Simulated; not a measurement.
# K4Bi2Cd2, r2SCAN: a self-consistent calculation at fixed positions

Program: an electronic-structure code (development build), plane waves with its own PAW datasets. The cell is disordered. It was generated, and needn't be a real material.

## Input

Lengths are in Å, energies in eV and positions fractional. Keys for the starting density, mixing and convergence are left out.

```yaml
crystal:
  lattice:
    - [6.442257, 0.992749, -0.10238]
    - [0.608056, 7.916007, 0.223477]
    - [-0.433347, -0.083181, 6.953455]
  atoms:
    - { symbol: K, position: [0.085853, 0.566779, 0.165665] }
    - { symbol: K, position: [0.859018, 0.204716, 0.922279] }
    - { symbol: K, position: [0.768176, 0.020966, 0.420038] }
    - { symbol: K, position: [0.626637, 0.520637, 0.476032] }
    - { symbol: Bi, position: [0.184392, 0.782894, 0.743497] }
    - { symbol: Bi, position: [0.354889, 0.159489, 0.725229] }
    - { symbol: Cd, position: [0.596574, 0.834455, 0.98831] }
    - { symbol: Cd, position: [0.288986, 0.917774, 0.316587] }
kpoints:
  mp_grid: { grid: [3, 3, 3], shift: [0.0, 0.0, 0.0] }
magnetization:
  spin_polarized: false
scf:
  occupations: { method: methfessel_paxton, width: 0.2397 }
  lower_state_search: "off"
hamiltonian:
  pseudopotentials: { kind: paw }
  xc: r2scan
basis:
  ecutwfc: 500
```

## Result

- Free energy: -47529.0325 eV per cell, -5941.1291 eV per atom (its zero depends on the PAW datasets)
- Energy extrapolated to zero smearing: -47529.0389 eV per cell
- Valence electrons: 106
- k-points at the start of the run: 14
- Spin: not polarised

Electrons near each atom are the smooth valence density's integral over a sphere (radii in Å: K 1.40, Bi 1.40, Cd 1.40). The spheres may overlap, only waves up to 11 Å⁻¹ are summed, and the values aren't ionic charges.

| Atom | Electrons |
|---|---|
| K 1 | 7.82 |
| K 2 | 7.83 |
| K 3 | 7.85 |
| K 4 | 7.81 |
| Bi 5 | 12.80 |
| Bi 6 | 12.81 |
| Cd 7 | 18.63 |
| Cd 8 | 18.67 |

Long-wave Fourier components of the smooth valence density, as its integral over the cell times exp(-iG·r), in electrons:

| h k l | d, Å | Re | Im |
|---|---|---|---|
| 0 1 0 | 7.732 | 31.0 | 22.9 |
| 0 0 1 | 6.942 | 4.69 | 2.92 |
| 1 0 0 | 6.327 | -15.2 | -14.6 |
| 1 1 0 | 5.559 | -3.00 | -16.2 |
| 0 1 1 | 5.245 | 11.3 | 7.71 |
| 0 1 -1 | 5.090 | -9.64 | 8.26 |
| 1 0 -1 | 4.884 | -2.81 | 12.7 |
| 1 0 1 | 4.493 | 1.29 | 8.05 |
| 1 1 -1 | 4.453 | -8.12 | -0.33 |
| 1 -1 0 | 4.426 | -20.1 | -3.44 |
| 1 1 1 | 4.233 | -26.1 | -1.06 |
| 1 -1 -1 | 3.867 | -9.34 | 16.8 |
| 0 2 0 | 3.866 | -2.54 | 10.7 |
| 1 2 0 | 3.696 | 4.59 | -8.29 |

This state isn't known to be the ground state.
